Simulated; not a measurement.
# Ge, RPBE: a self-consistent calculation at fixed positions

Program: an electronic-structure code (development build), plane waves with its own PAW datasets. The system is an isolated atom, molecule or cluster in a periodic box.

## Input

Lengths are in Å, energies in eV and positions fractional. Keys for the starting density, mixing and convergence are left out.

```yaml
crystal:
  lattice:
    - [9.043343, 0.0, 0.0]
    - [0.0, 8.940323, 0.0]
    - [0.0, 0.0, 11.389811]
  atoms:
    - { symbol: Ge, position: [0.428036, 0.522541, 0.133043] }
kpoints:
  mp_grid: { grid: [1, 1, 1], shift: [0.0, 0.0, 0.0] }
magnetization:
  spin_polarized: false
scf:
  occupations: { method: methfessel_paxton, width: 0.0339 }
  lower_state_search: "off"
hamiltonian:
  pseudopotentials: { kind: paw }
  xc: rpbe
basis:
  ecutwfc: 420
```

## Result

- Free energy: -4296.5571 eV per cell, -4296.5571 eV per atom (its zero depends on the PAW datasets)
- Energy extrapolated to zero smearing: -4296.5508 eV per cell
- Valence electrons: 14
- k-points at the start of the run: 1
- Spin: not polarised

Electrons near each atom are the smooth valence density's integral over a sphere (radii in Å: Ge 1.40). The spheres may overlap, only waves up to 11 Å⁻¹ are summed, and the values aren't ionic charges.

| Atom | Electrons |
|---|---|
| Ge 1 | 12.31 |

Long-wave Fourier components of the smooth valence density, as its integral over the cell times exp(-iG·r), in electrons:

| h k l | d, Å | Re | Im |
|---|---|---|---|
| 0 0 1 | 11.390 | 9.04 | -10.0 |
| 1 0 0 | 9.043 | -11.9 | -5.77 |
| 0 1 0 | 8.940 | -13.1 | 1.86 |
| 1 0 1 | 7.082 | -11.9 | 4.78 |
| 1 0 -1 | 7.082 | -3.56 | -12.3 |
| 0 1 1 | 7.033 | -7.14 | 10.6 |
| 0 1 -1 | 7.033 | -9.81 | -8.17 |
| 1 1 0 | 6.358 | 11.9 | 3.83 |
| 1 -1 0 | 6.358 | 10.4 | 7.01 |
| 0 0 2 | 5.695 | -1.23 | -12.2 |
| 1 1 1 | 5.551 | 10.5 | -6.10 |
| 1 1 -1 | 5.551 | 5.00 | 11.1 |
| 1 -1 1 | 5.551 | 11.8 | -2.92 |
| 1 -1 -1 | 5.551 | 1.71 | 12.0 |

This state isn't known to be the ground state.
